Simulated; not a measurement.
# Tm4InGe4Ni2, a composed functional: a self-consistent calculation at fixed positions

Program: an electronic-structure code (development build), plane waves with its own PAW datasets. The cell is disordered. It was generated, and needn't be a real material.

## Input

Lengths are in Å, energies in eV and positions fractional. Keys for the starting density, mixing and convergence are left out.

```yaml
crystal:
  lattice:
    - [6.042981, -0.748333, 0.940361]
    - [-0.739965, 5.704633, -0.051599]
    - [1.066485, 0.718906, 6.668396]
  atoms:
    - { symbol: Tm, position: [0.356995, 0.983477, 0.387725] }
    - { symbol: Tm, position: [0.62461, 0.343716, 0.968427] }
    - { symbol: Tm, position: [0.780139, 0.753457, 0.223193] }
    - { symbol: Tm, position: [0.076781, 0.302528, 0.169149] }
    - { symbol: In, position: [0.904854, 0.677297, 0.598947] }
    - { symbol: Ge, position: [0.672659, 0.326664, 0.496114] }
    - { symbol: Ge, position: [0.279336, 0.47323, 0.462457] }
    - { symbol: Ge, position: [0.305995, 0.169259, 0.764664] }
    - { symbol: Ge, position: [0.895381, 0.034022, 0.835047] }
    - { symbol: Ni, position: [0.380638, 0.860955, 0.975569] }
    - { symbol: Ni, position: [0.470489, 0.62511, 0.701511] }
kpoints:
  mp_grid: { grid: [3, 3, 3], shift: [0.5, 0.5, 0.0] }
magnetization:
  spin_polarized: false
scf:
  occupations: { method: fermi_dirac }
  lower_state_search: "off"
hamiltonian:
  pseudopotentials: { kind: paw }
  xc: { exchange: { rpbe: 0.39, pbe: 0.61 }, correlation: pbe }
basis:
  ecutwfc: 420
```

## Result

- Free energy: -86135.7035 eV per cell, -7830.5185 eV per atom (its zero depends on the PAW datasets)
- Energy extrapolated to zero smearing: -86135.0118 eV per cell
- Valence electrons: 197
- k-points at the start of the run: 14
- Spin: not polarised

Electrons near each atom are the smooth valence density's integral over a sphere (radii in Å: Tm 1.40, In 1.40, Ge 1.40, Ni 1.38). The spheres may overlap, only waves up to 11 Å⁻¹ are summed, and the values aren't ionic charges.

| Atom | Electrons |
|---|---|
| Tm 1 | 21.10 |
| Tm 2 | 21.14 |
| Tm 3 | 21.03 |
| Tm 4 | 20.98 |
| In 5 | 11.85 |
| Ge 6 | 13.31 |
| Ge 7 | 13.08 |
| Ge 8 | 13.37 |
| Ge 9 | 13.03 |
| Ni 10 | 17.45 |
| Ni 11 | 17.73 |

Long-wave Fourier components of the smooth valence density, as its integral over the cell times exp(-iG·r), in electrons:

| h k l | d, Å | Re | Im |
|---|---|---|---|
| 0 0 1 | 6.414 | 3.05 | -2.41 |
| 1 0 0 | 5.654 | -27.1 | -4.62 |
| 0 1 0 | 5.501 | -2.85 | -5.92 |
| 1 0 1 | 5.136 | 4.82 | -8.06 |
| 1 -1 0 | 4.656 | 11.9 | -10.2 |
| 0 1 1 | 4.551 | 13.5 | -14.0 |
| 1 -1 1 | 4.023 | 3.04 | 15.7 |
| 0 1 -1 | 3.881 | 10.5 | -7.63 |
| 1 0 -1 | 3.694 | 0.90 | 30.7 |
| 1 -1 -1 | 3.556 | -4.89 | 1.64 |
| 1 1 1 | 3.534 | 2.05 | 27.3 |
| 1 1 0 | 3.481 | -6.33 | -24.3 |
| 1 0 2 | 3.277 | -13.0 | -26.1 |
| 0 0 2 | 3.207 | 2.43 | 7.71 |

This state isn't known to be the ground state.
